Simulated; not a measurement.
# Fe4Br8, a composed functional: a self-consistent calculation at fixed positions

Program: an electronic-structure code (development build), plane waves with its own PAW datasets. The cell is a crystal's, with a point defect. It was generated, and needn't be a real material.

## Input

Lengths are in Å, energies in eV and positions fractional. Keys for the starting density, mixing and convergence are left out.

```yaml
crystal:
  lattice:
    - [5.727204, 3.425214, -0.062526]
    - [-3.551989, 6.389449, -0.098215]
    - [3.740535, 0.015351, 6.263491]
  atoms:
    - { symbol: Fe, position: [0.991594, 0.997797, 0.013553] }
    - { symbol: Fe, position: [0.999289, 0.495031, 0.996783] }
    - { symbol: Br, position: [0.502013, 0.248201, 0.997377] }
    - { symbol: Fe, position: [0.50033, 0.738089, 0.990982] }
    - { symbol: Br, position: [0.220385, 0.065149, 0.240161] }
    - { symbol: Br, position: [0.209931, 0.557918, 0.243854] }
    - { symbol: Br, position: [0.711992, 0.316336, 0.243101] }
    - { symbol: Br, position: [0.722051, 0.806213, 0.238646] }
    - { symbol: Fe, position: [0.285688, 0.194354, 0.76555] }
    - { symbol: Br, position: [0.275401, 0.68525, 0.774165] }
    - { symbol: Br, position: [0.782519, 0.440413, 0.75903] }
    - { symbol: Br, position: [0.786833, 0.936196, 0.755406] }
kpoints:
  mp_grid: { grid: [3, 3, 3], shift: [0.0, 0.0, 0.0] }
magnetization:
  spin_polarized: false
scf:
  occupations: { method: methfessel_paxton, width: 0.0172 }
  lower_state_search: "off"
hamiltonian:
  pseudopotentials: { kind: paw }
  xc: { exchange: { b88: 0.89, rpw86: 0.11 }, correlation: pbe }
basis:
  ecutwfc: 420
```

## Result

- Free energy: -40330.8523 eV per cell, -3360.9044 eV per atom (its zero depends on the PAW datasets)
- Energy extrapolated to zero smearing: -40330.8523 eV per cell
- Valence electrons: 120
- k-points at the start of the run: 14
- Spin: not polarised

Electrons near each atom are the smooth valence density's integral over a sphere (radii in Å: Fe 1.40, Br 1.40). The spheres may overlap, only waves up to 11 Å⁻¹ are summed, and the values aren't ionic charges.

| Atom | Electrons |
|---|---|
| Fe 1 | 15.22 |
| Fe 2 | 15.28 |
| Br 3 | 6.14 |
| Fe 4 | 15.23 |
| Br 5 | 6.03 |
| Br 6 | 6.01 |
| Br 7 | 6.07 |
| Br 8 | 6.07 |
| Fe 9 | 15.04 |
| Br 10 | 6.04 |
| Br 11 | 6.05 |
| Br 12 | 6.01 |

Long-wave Fourier components of the smooth valence density, as the integral over the cell of the density times exp(-iG·r), in electrons:

| h k l | d, Å | Re | Im |
|---|---|---|---|
| 0 1 0 | 6.965 | 1.16 | 0.24 |
| 0 0 1 | 6.268 | 53.4 | 8.69 |
| 1 0 0 | 5.933 | 7.54 | -7.73 |
| 1 0 1 | 5.844 | 17.3 | -4.42 |
| 0 1 -1 | 5.572 | -8.33 | 6.52 |
| 1 1 0 | 4.937 | -8.44 | -9.00 |
| 1 -1 1 | 4.766 | 5.33 | 15.3 |
| 1 1 1 | 4.235 | 1.39 | -18.4 |
| 1 -1 0 | 4.188 | 8.78 | 4.33 |
| 0 1 1 | 4.085 | 6.82 | 9.37 |
| 1 1 -1 | 3.599 | -1.54 | 1.05 |
| 1 0 -1 | 3.570 | -0.19 | 2.54 |
| 0 2 -1 | 3.531 | 2.13 | 6.39 |
| 1 0 2 | 3.512 | 13.5 | 5.17 |

This state isn't known to be the ground state. Spin polarisation was switched off, and a magnetic state may lie much lower.
